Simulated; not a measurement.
# Hg2Pb4S7Se, PBEsol: a self-consistent calculation at fixed positions

Program: an electronic-structure code (development build), plane waves with its own PAW datasets. The cell is a crystal's, with a point defect. It was generated, and needn't be a real material.

## Input

Lengths are in Å, energies in eV and positions fractional. Keys for the starting density, mixing and convergence are left out.

```yaml
crystal:
  lattice:
    - [0.047512, 5.441258, 5.513703]
    - [5.488027, 0.03258, 5.528636]
    - [5.492134, 5.460298, 0.028473]
  atoms:
    - { symbol: Hg, position: [0.005869, 0.999591, 0.001528] }
    - { symbol: Hg, position: [0.255496, 0.257277, 0.247301] }
    - { symbol: Pb, position: [0.633874, 0.624668, 0.606711] }
    - { symbol: Pb, position: [0.12221, 0.630397, 0.634314] }
    - { symbol: Pb, position: [0.608589, 0.639624, 0.12914] }
    - { symbol: Pb, position: [0.623268, 0.126142, 0.630523] }
    - { symbol: S, position: [0.386019, 0.380669, 0.393877] }
    - { symbol: Se, position: [0.432082, 0.853957, 0.852682] }
    - { symbol: S, position: [0.384354, 0.370439, 0.840453] }
    - { symbol: S, position: [0.860852, 0.425667, 0.859866] }
    - { symbol: S, position: [0.832958, 0.416652, 0.385376] }
    - { symbol: S, position: [0.85616, 0.862689, 0.864441] }
    - { symbol: S, position: [0.387038, 0.830377, 0.391514] }
    - { symbol: S, position: [0.870445, 0.848088, 0.409113] }
kpoints:
  mp_grid: { grid: [3, 3, 3], shift: [0.5, 0.5, 0.0] }
magnetization:
  spin_polarized: false
scf:
  occupations: { method: fermi_dirac }
  lower_state_search: "off"
hamiltonian:
  pseudopotentials: { kind: paw }
  xc: pbesol
basis:
  ecutwfc: 420
```

## Result

- Free energy: -85972.0631 eV per cell, -6140.8617 eV per atom (its zero depends on the PAW datasets)
- Energy extrapolated to zero smearing: -85971.9135 eV per cell
- Valence electrons: 154
- k-points at the start of the run: 14
- Spin: not polarised

Electrons near each atom are the smooth valence density's integral over a sphere (radii in Å: Hg 1.40, Pb 1.40, S 1.32, Se 1.40). The spheres may overlap, only waves up to 11 Å⁻¹ are summed, and the values aren't ionic charges.

| Atom | Electrons |
|---|---|
| Hg 1 | 18.51 |
| Hg 2 | 18.52 |
| Pb 3 | 12.29 |
| Pb 4 | 12.22 |
| Pb 5 | 12.26 |
| Pb 6 | 12.25 |
| S 7 | 5.35 |
| Se 8 | 15.26 |
| S 9 | 5.39 |
| S 10 | 5.33 |
| S 11 | 5.43 |
| S 12 | 5.39 |
| S 13 | 5.43 |
| S 14 | 5.36 |

Long-wave Fourier components of the smooth valence density, as its integral over the cell times exp(-iG·r), in electrons:

| h k l | d, Å | Re | Im |
|---|---|---|---|
| 1 1 1 | 6.357 | 3.53 | -8.92 |
| 0 0 1 | 6.313 | 3.13 | 9.44 |
| 0 1 0 | 6.306 | 2.71 | 11.8 |
| 1 0 0 | 6.284 | -12.0 | -2.21 |
| 1 1 0 | 5.507 | -4.77 | -8.10 |
| 0 1 1 | 5.466 | 0.58 | 9.22 |
| 1 0 1 | 5.434 | -2.26 | -9.58 |
| 1 2 1 | 3.895 | 38.9 | -3.76 |
| 2 1 1 | 3.873 | 22.3 | 3.23 |
| 1 1 2 | 3.872 | 39.2 | -5.07 |
| 1 0 -1 | 3.864 | 22.6 | 1.13 |
| 0 1 -1 | 3.863 | 39.1 | -2.27 |
| 1 -1 0 | 3.836 | 22.9 | 3.25 |
| 2 2 1 | 3.327 | 14.8 | -29.9 |

This state isn't known to be the ground state.
